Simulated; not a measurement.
# Mg4Ge4SrPr, PBE: a self-consistent calculation at fixed positions

Program: an electronic-structure code (development build), plane waves with its own PAW datasets. The cell is a crystal's, with a point defect. It was generated, and needn't be a real material.

## Input

Lengths are in Å, energies in eV and positions fractional. Keys for the starting density, mixing and convergence are left out.

```yaml
crystal:
  lattice:
    - [-2.349245, 2.407899, 5.731169]
    - [4.783857, 0.003171, 0.03388]
    - [2.355587, 7.020024, -5.644605]
  atoms:
    - { symbol: Mg, position: [0.129043, 0.240303, 0.627979] }
    - { symbol: Mg, position: [0.619476, 0.24533, 0.120744] }
    - { symbol: Mg, position: [0.373486, 0.747863, 0.879138] }
    - { symbol: Mg, position: [0.865179, 0.746243, 0.373239] }
    - { symbol: Ge, position: [0.072056, 0.390663, 0.297753] }
    - { symbol: Ge, position: [0.578541, 0.386747, 0.803445] }
    - { symbol: Ge, position: [0.431503, 0.624256, 0.195092] }
    - { symbol: Ge, position: [0.922582, 0.628802, 0.685603] }
    - { symbol: Sr, position: [0.999927, 0.991966, 0.000881] }
    - { symbol: Pr, position: [0.491287, 0.998633, 0.497984] }
kpoints:
  mp_grid: { grid: [3, 4, 2], shift: [0.0, 0.0, 0.0] }
magnetization:
  spin_polarized: false
scf:
  occupations: { method: fermi_dirac }
  lower_state_search: "off"
hamiltonian:
  pseudopotentials: { kind: paw }
  xc: pbe
basis:
  ecutwfc: 420
```

## Result

- Free energy: -35357.2494 eV per cell, -3535.7249 eV per atom (its zero depends on the PAW datasets)
- Energy extrapolated to zero smearing: -35356.9103 eV per cell
- Valence electrons: 119
- k-points at the start of the run: 14
- Spin: not polarised

Electrons near each atom are the smooth valence density's integral over a sphere (radii in Å: Mg 1.40, Ge 1.40, Sr 1.40, Pr 1.40). The spheres may overlap, only waves up to 11 Å⁻¹ are summed, and the values aren't ionic charges.

| Atom | Electrons |
|---|---|
| Mg 1 | 8.89 |
| Mg 2 | 8.91 |
| Mg 3 | 8.88 |
| Mg 4 | 8.91 |
| Ge 5 | 12.86 |
| Ge 6 | 12.88 |
| Ge 7 | 12.91 |
| Ge 8 | 12.88 |
| Sr 9 | 8.01 |
| Pr 10 | 10.33 |

Long-wave Fourier components of the smooth valence density, as its integral over the cell times exp(-iG·r), in electrons:

| h k l | d, Å | Re | Im |
|---|---|---|---|
| 0 0 1 | 8.661 | -2.41 | -0.58 |
| 1 0 0 | 5.986 | -3.09 | 0.48 |
| 1 0 -1 | 5.725 | -11.8 | -0.51 |
| 0 1 0 | 4.436 | -18.6 | 2.06 |
| 1 -1 -1 | 4.392 | -21.6 | -0.42 |
| 1 0 1 | 4.387 | -18.4 | -0.19 |
| 0 0 2 | 4.331 | -20.3 | -1.86 |
| 0 1 1 | 4.211 | -1.21 | 0.12 |
| 1 -1 0 | 4.188 | -0.78 | -1.59 |
| 1 0 -2 | 4.090 | -1.80 | 0.92 |
| 0 1 -1 | 3.729 | -2.05 | -1.39 |
| 1 -1 -2 | 3.692 | -1.51 | -0.58 |
| 0 1 2 | 3.359 | 23.0 | -0.05 |
| 1 -1 1 | 3.356 | 22.8 | 3.32 |

This state isn't known to be the ground state.
